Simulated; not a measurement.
# P2C10, r2SCAN: a self-consistent calculation at fixed positions

Program: an electronic-structure code (development build), plane waves with its own PAW datasets. The cell is a known structure type with other elements put in, at an estimated volume. It was generated, and needn't be a real material.

## Input

Lengths are in Å, energies in eV and positions fractional. Keys for the starting density, mixing and convergence are left out.

```yaml
crystal:
  lattice:
    - [4.930478, 0.0, 0.0]
    - [0.0, 5.307742, 0.0]
    - [0.0, 0.0, 4.351177]
  atoms:
    - { symbol: P, position: [0.75, 0.25, 0.17415] }
    - { symbol: P, position: [0.25, 0.75, 0.82585] }
    - { symbol: C, position: [0.75, 0.95977, 0.17354] }
    - { symbol: C, position: [0.75, 0.54023, 0.17354] }
    - { symbol: C, position: [0.25, 0.04023, 0.82646] }
    - { symbol: C, position: [0.25, 0.45977, 0.82646] }
    - { symbol: C, position: [0.49257, 0.25, 0.3487] }
    - { symbol: C, position: [0.00743, 0.25, 0.3487] }
    - { symbol: C, position: [0.99257, 0.75, 0.6513] }
    - { symbol: C, position: [0.50743, 0.75, 0.6513] }
    - { symbol: C, position: [0.75, 0.25, 0.83623] }
    - { symbol: C, position: [0.25, 0.75, 0.16377] }
kpoints:
  mp_grid: { grid: [4, 4, 4], shift: [0.5, 0.0, 0.5] }
magnetization:
  spin_polarized: false
scf:
  occupations: { method: fermi_dirac }
  lower_state_search: "off"
hamiltonian:
  pseudopotentials: { kind: paw }
  xc: r2scan
basis:
  ecutwfc: 500
```

## Result

- Free energy: -3974.9397 eV per cell, -331.2450 eV per atom (its zero depends on the PAW datasets)
- Energy extrapolated to zero smearing: -3974.8549 eV per cell
- Valence electrons: 50
- k-points at the start of the run: 12
- Spin: not polarised

Electrons near each atom are the smooth valence density's integral over a sphere (radii in Å: P 1.39, C 1.06). The spheres may overlap, only waves up to 11 Å⁻¹ are summed, and the values aren't ionic charges.

| Atom | Electrons |
|---|---|
| P 1 | 9.98 |
| P 2 | 9.98 |
| C 3 | 3.69 |
| C 4 | 3.69 |
| C 5 | 3.69 |
| C 6 | 3.69 |
| C 7 | 3.82 |
| C 8 | 3.82 |
| C 9 | 3.82 |
| C 10 | 3.82 |
| C 11 | 3.87 |
| C 12 | 3.87 |

Long-wave Fourier components of the smooth valence density, as its integral over the cell times exp(-iG·r), in electrons:

| h k l | d, Å | Re | Im |
|---|---|---|---|
| 0 0 1 | 4.351 | 4.42 | 0.00 |
| 1 1 0 | 3.612 | 7.33 | 0.00 |
| 1 -1 0 | 3.612 | -7.33 | 0.00 |
| 0 1 1 | 3.365 | -5.75 | 0.00 |
| 0 1 -1 | 3.365 | 5.75 | 0.00 |
| 1 0 1 | 3.262 | 7.93 | 0.00 |
| 1 0 -1 | 3.262 | -7.93 | 0.00 |
| 1 1 1 | 2.779 | 2.93 | 0.00 |
| 1 1 -1 | 2.779 | 2.93 | 0.00 |
| 1 -1 1 | 2.779 | -2.93 | 0.00 |
| 1 -1 -1 | 2.779 | -2.93 | 0.00 |
| 0 2 0 | 2.654 | -8.43 | 0.00 |
| 2 0 0 | 2.465 | -5.99 | 0.00 |
| 0 2 1 | 2.266 | 3.47 | 0.00 |

This state isn't known to be the ground state.
